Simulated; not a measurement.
# P2Cr2, PBE: a self-consistent calculation at fixed positions

Program: an electronic-structure code (development build), plane waves with its own PAW datasets. The cell is a known structure type with other elements put in, at an estimated volume. It was generated, and needn't be a real material.

## Input

Lengths are in Å, energies in eV and positions fractional. Keys for the starting density, mixing and convergence are left out.

```yaml
crystal:
  lattice:
    - [2.6227946, 5.24558921, 2.6227946]
    - [2.6227946, 0.0, 2.6227946]
    - [-2.6227946, 0.0, 2.6227946]
  atoms:
    - { symbol: P, position: [0.25, 0.25, 0.0] }
    - { symbol: P, position: [0.75, 0.25, 0.5] }
    - { symbol: Cr, position: [0.0, 0.0, 0.0], spin: 3.0 }
    - { symbol: Cr, position: [0.5, 0.0, 0.5], spin: 3.0 }
kpoints:
  mp_grid: { grid: [4, 6, 5], shift: [0.5, 0.0, 0.0] }
magnetization:
  spin_polarized: true
scf:
  occupations: { method: fermi_dirac }
hamiltonian:
  pseudopotentials: { kind: paw }
  xc: pbe
basis:
  ecutwfc: 420
```

## Result

- Free energy: -8266.6810 eV per cell, -2066.6703 eV per atom (its zero depends on the PAW datasets)
- Energy extrapolated to zero smearing: -8266.6443 eV per cell
- Valence electrons: 38
- k-points at the start of the run: 36
- Spin: collinear
- Total spin moment of the cell: about 4.6 μB

Electrons near each atom are the smooth valence density's integral over a sphere (radii in Å: P 1.39, Cr 1.40). The spheres may overlap, only waves up to 11 Å⁻¹ are summed, and the values aren't ionic charges. The spin moments are the program's own, from other spheres that don't overlap.

| Atom | Electrons | Spin moment, μB |
|---|---|---|
| P 1 | 4.94 | -0.12 |
| P 2 | 4.94 | -0.12 |
| Cr 3 | 13.62 | 2.10 |
| Cr 4 | 13.62 | 2.10 |

Long-wave Fourier components of the smooth valence density, as the integral over the cell of the density times exp(-iG·r), in electrons:

| h k l | d, Å | Re | Im |
|---|---|---|---|
| 0 1 0 | 3.029 | 18.8 | -3.70 |
| 1 0 1 | 3.029 | 18.8 | -3.70 |
| 1 0 -1 | 3.029 | 18.8 | -3.70 |
| 2 1 0 | 3.029 | 18.8 | 3.70 |
| 2 0 0 | 2.623 | 14.5 | 0.00 |
| 1 1 1 | 2.623 | 14.5 | 0.00 |
| 1 1 -1 | 2.623 | 14.5 | 0.00 |
| 1 -1 1 | 1.855 | 12.5 | 0.00 |
| 1 -1 -1 | 1.855 | 12.5 | 0.00 |
| 3 1 1 | 1.855 | 12.5 | 0.00 |
| 3 1 -1 | 1.855 | 12.5 | 0.00 |
| 0 0 2 | 1.855 | 12.5 | 0.00 |
| 2 2 0 | 1.855 | 12.5 | 0.00 |
| 2 -1 0 | 1.582 | 9.73 | 0.40 |

This state isn't known to be the ground state.
